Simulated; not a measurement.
# S, PBE: a self-consistent calculation at fixed positions

Program: an electronic-structure code (development build), plane waves with its own PAW datasets. The system is an isolated atom, molecule or cluster in a periodic box.

## Input

Lengths are in Å, energies in eV and positions fractional. Keys for the starting density, mixing and convergence are left out.

```yaml
crystal:
  lattice:
    - [9.498089, 0.0, 0.0]
    - [0.0, 6.897139, 0.0]
    - [0.0, 0.0, 6.928097]
  atoms:
    - { symbol: S, position: [0.41599, 0.233398, 0.581272] }
kpoints:
  mp_grid: { grid: [1, 1, 1], shift: [0.0, 0.0, 0.0] }
magnetization:
  spin_polarized: false
scf:
  occupations: { method: fermi_dirac }
  lower_state_search: "off"
hamiltonian:
  pseudopotentials: { kind: paw }
  xc: pbe
basis:
  ecutwfc: 420
```

## Result

- Free energy: -898.3326 eV per cell, -898.3326 eV per atom (its zero depends on the PAW datasets)
- Energy extrapolated to zero smearing: -898.1416 eV per cell
- Valence electrons: 6
- k-points at the start of the run: 1
- Spin: not polarised

Electrons near each atom are the smooth valence density's integral over a sphere (radii in Å: S 1.32). The spheres may overlap, only waves up to 11 Å⁻¹ are summed, and the values aren't ionic charges.

| Atom | Electrons |
|---|---|
| S 1 | 4.70 |

Long-wave Fourier components of the smooth valence density, as its integral over the cell times exp(-iG·r), in electrons:

| h k l | d, Å | Re | Im |
|---|---|---|---|
| 1 0 0 | 9.498 | -4.72 | -2.75 |
| 0 0 1 | 6.928 | -4.41 | 2.47 |
| 0 1 0 | 6.897 | 0.53 | -5.02 |
| 1 0 1 | 5.597 | 4.62 | 0.08 |
| 1 0 -1 | 5.597 | 2.34 | 3.98 |
| 1 1 0 | 5.581 | -2.72 | 3.72 |
| 1 -1 0 | 5.581 | 1.89 | -4.20 |
| 0 1 1 | 4.888 | 1.69 | 3.92 |
| 0 1 -1 | 4.888 | -2.46 | 3.49 |
| 2 0 0 | 4.749 | 2.06 | 3.63 |
| 1 1 1 | 4.346 | 0.47 | -3.88 |
| 1 1 -1 | 4.346 | 3.55 | -1.62 |
| 1 -1 1 | 4.346 | 0.34 | 3.89 |
| 1 -1 -1 | 4.346 | -3.14 | 2.32 |

This state isn't known to be the ground state.
